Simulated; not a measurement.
# ZnAl2Se4, a composed functional: a self-consistent calculation at fixed positions

Program: an electronic-structure code (development build), plane waves with its own PAW datasets. The cell matches entry 1537366 of the Crystallography Open Database, at 1.041 times its volume per atom.

## Input

Lengths are in Å, energies in eV and positions fractional. Keys for the starting density, mixing and convergence are left out.

```yaml
crystal:
  lattice:
    - [0.0, 5.576692, 0.0]
    - [5.576692, 0.0, 0.0]
    - [2.788346, 2.788346, -5.522983]
  atoms:
    - { symbol: Zn, position: [0.0, 0.0, 0.0] }
    - { symbol: Al, position: [0.75, 0.25, 0.5] }
    - { symbol: Se, position: [0.38, 0.39, 0.74] }
    - { symbol: Se, position: [0.61, 0.12, 0.26] }
    - { symbol: Se, position: [0.88, 0.87, 0.74] }
    - { symbol: Se, position: [0.13, 0.62, 0.26] }
    - { symbol: Al, position: [0.5, 0.5, 0.0] }
kpoints:
  mp_grid: { grid: [2, 2, 2], shift: [0, 0, 0] }
magnetization:
  spin_polarized: false
scf:
  occupations: { method: methfessel_paxton, width: 0.1141 }
hamiltonian:
  pseudopotentials: { kind: paw }
  xc:
    exchange: hjs_pbesol
    correlation: pbesol
    exx: { coeff: 0.317, omega: 0.28 }
basis:
  ecutwfc: 420
```

## Result

The hybrid ran on the mesh above. Its free energy and density were then corrected to a 4×4×3 mesh, by adding the change that a PBEsol run showed between the two meshes.

- Free energy: -26129.3683 eV per cell, -3732.7669 eV per atom (its zero depends on the PAW datasets)
- Valence electrons: 82
- k-points at the start of the run: 4
- Spin: not polarised

Electrons near each atom are the smooth valence density's integral over a sphere (radii in Å: Zn 1.40, Al 1.40, Se 1.40). The spheres may overlap, only waves up to 11 Å⁻¹ are summed, and the values aren't ionic charges.

| Atom | Electrons |
|---|---|
| Zn 1 | 11.26 |
| Al 2 | 2.19 |
| Se 3 | 15.15 |
| Se 4 | 15.15 |
| Se 5 | 15.15 |
| Se 6 | 15.15 |
| Al 7 | 2.22 |

Long-wave Fourier components of the smooth valence density, as its integral over the cell times exp(-iG·r), in electrons:

| h k l | d, Å | Re | Im |
|---|---|---|---|
| 0 0 1 | 5.523 | 6.96 | 0.00 |
| 0 1 0 | 4.978 | 7.55 | -0.21 |
| 0 1 1 | 4.978 | 7.55 | 0.21 |
| 1 0 0 | 4.978 | 7.55 | 0.21 |
| 1 0 1 | 4.978 | 7.55 | -0.21 |
| 1 1 1 | 3.943 | 9.37 | 0.00 |
| 1 -1 0 | 3.943 | 9.37 | 0.00 |
| 1 1 0 | 3.209 | 9.88 | 45.5 |
| 1 1 2 | 3.209 | 9.88 | -45.5 |
| 1 -1 1 | 3.209 | 9.88 | 45.5 |
| 1 -1 -1 | 3.209 | 9.88 | -45.5 |
| 0 1 2 | 3.073 | 9.16 | -1.20 |
| 0 1 -1 | 3.073 | 9.16 | 1.20 |
| 1 0 2 | 3.073 | 9.16 | 1.20 |

This state isn't known to be the ground state.
